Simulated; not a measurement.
# TbGe2Co2, revPBE: a self-consistent calculation at fixed positions

Program: an electronic-structure code (development build), plane waves with its own PAW datasets. The cell matches entry 1006161 of the Crystallography Open Database, at 1.016 times its volume per atom.

## Input

Lengths are in Å, energies in eV and positions fractional. Keys for the starting density, mixing and convergence are left out.

```yaml
crystal:
  lattice:
    - [0.0, 3.999883, 0.0]
    - [3.999883, 0.0, 0.0]
    - [1.999941, 1.999941, -5.078012]
  atoms:
    - { symbol: Tb, position: [0.0, 0.0, 0.0] }
    - { symbol: Ge, position: [0.3725, 0.3725, 0.255] }
    - { symbol: Ge, position: [0.6275, 0.6275, 0.745] }
    - { symbol: Co, position: [0.75, 0.25, 0.5] }
    - { symbol: Co, position: [0.25, 0.75, 0.5] }
kpoints:
  mp_grid: { grid: [5, 5, 4], shift: [0.5, 0.5, 0.5] }
magnetization:
  spin_polarized: false
scf:
  occupations: { method: methfessel_paxton, width: 0.0807 }
  lower_state_search: "off"
hamiltonian:
  pseudopotentials: { kind: paw }
  xc: revpbe
basis:
  ecutwfc: 420
```

## Result

- Free energy: -28806.2123 eV per cell, -5761.2425 eV per atom (its zero depends on the PAW datasets)
- Energy extrapolated to zero smearing: -28806.2114 eV per cell
- Valence electrons: 81
- k-points at the start of the run: 30
- Spin: not polarised

Electrons near each atom are the smooth valence density's integral over a sphere (radii in Å: Tb 1.40, Ge 1.40, Co 1.39). The spheres may overlap, only waves up to 11 Å⁻¹ are summed, and the values aren't ionic charges.

| Atom | Electrons |
|---|---|
| Tb 1 | 16.88 |
| Ge 2 | 13.36 |
| Ge 3 | 13.36 |
| Co 4 | 16.84 |
| Co 5 | 16.84 |

Long-wave Fourier components of the smooth valence density, as its integral over the cell times exp(-iG·r), in electrons:

| h k l | d, Å | Re | Im |
|---|---|---|---|
| 0 0 1 | 5.078 | -15.6 | 0.00 |
| 0 1 0 | 3.722 | -1.57 | 0.00 |
| 0 1 1 | 3.722 | -1.57 | 0.00 |
| 1 0 0 | 3.722 | -1.57 | 0.00 |
| 1 0 1 | 3.722 | -1.57 | 0.00 |
| 1 1 1 | 2.828 | 5.29 | 0.00 |
| 1 -1 0 | 2.828 | 5.28 | 0.00 |
| 0 1 2 | 2.584 | 23.3 | 0.00 |
| 0 1 -1 | 2.584 | 23.3 | 0.00 |
| 1 0 2 | 2.584 | 23.3 | 0.00 |
| 1 0 -1 | 2.584 | 23.3 | 0.00 |
| 0 0 2 | 2.539 | 15.4 | 0.00 |
| 1 1 0 | 2.471 | 31.7 | 0.00 |
| 1 1 2 | 2.471 | 31.7 | 0.00 |

A later search on this cell and these settings reached a state 14 meV per atom lower, so the state above isn't the ground state.
